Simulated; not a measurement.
# TiTe2, r2SCAN: a self-consistent calculation at fixed positions

Program: an electronic-structure code (development build), plane waves with its own PAW datasets. The cell is a known structure type with other elements put in, then strained and with its atoms displaced. It was generated, and needn't be a real material.

## Input

Lengths are in Å, energies in eV and positions fractional. Keys for the starting density, mixing and convergence are left out.

```yaml
crystal:
  lattice:
    - [3.89257, -0.012939, -0.069291]
    - [-1.95749, 3.344708, 0.045402]
    - [-0.117653, 0.02109, 6.394172]
  atoms:
    - { symbol: Ti, position: [0.99825, 0.054236, 0.040393] }
    - { symbol: Te, position: [0.358703, 0.691861, 0.228325] }
    - { symbol: Te, position: [0.706728, 0.317306, 0.720606] }
kpoints:
  mp_grid: { grid: [5, 5, 3], shift: [0.5, 0.0, 0.5] }
magnetization:
  spin_polarized: false
scf:
  occupations: { method: fermi_dirac }
  lower_state_search: "off"
hamiltonian:
  pseudopotentials: { kind: paw }
  xc: r2scan
basis:
  ecutwfc: 500
```

## Result

- Free energy: -16495.4143 eV per cell, -5498.4714 eV per atom (its zero depends on the PAW datasets)
- Energy extrapolated to zero smearing: -16495.3993 eV per cell
- Valence electrons: 44
- k-points at the start of the run: 38
- Spin: not polarised

Electrons near each atom are the smooth valence density's integral over a sphere (radii in Å: Ti 1.40, Te 1.40). The spheres may overlap, only waves up to 11 Å⁻¹ are summed, and the values aren't ionic charges.

| Atom | Electrons |
|---|---|
| Ti 1 | 11.00 |
| Te 2 | 14.41 |
| Te 3 | 14.05 |

Long-wave Fourier components of the smooth valence density, as its integral over the cell times exp(-iG·r), in electrons:

| h k l | d, Å | Re | Im |
|---|---|---|---|
| 0 0 1 | 6.391 | 9.45 | -2.68 |
| 1 -1 0 | 3.371 | -5.69 | 5.13 |
| 1 0 0 | 3.352 | -1.40 | 2.01 |
| 0 1 0 | 3.338 | -0.50 | -2.39 |
| 0 0 2 | 3.196 | -12.2 | -9.93 |
| 1 -1 -1 | 3.025 | -7.45 | 8.93 |
| 1 0 -1 | 3.003 | 22.8 | -4.17 |
| 0 1 1 | 2.967 | 23.1 | -1.73 |
| 0 1 -1 | 2.951 | -9.55 | 2.54 |
| 1 -1 1 | 2.940 | 21.4 | 0.55 |
| 1 0 1 | 2.935 | -9.27 | -0.95 |
| 1 -1 -2 | 2.360 | 12.5 | -0.31 |
| 1 0 -2 | 2.346 | 10.3 | -0.14 |
| 0 1 2 | 2.316 | 8.49 | -2.92 |

This state isn't known to be the ground state.
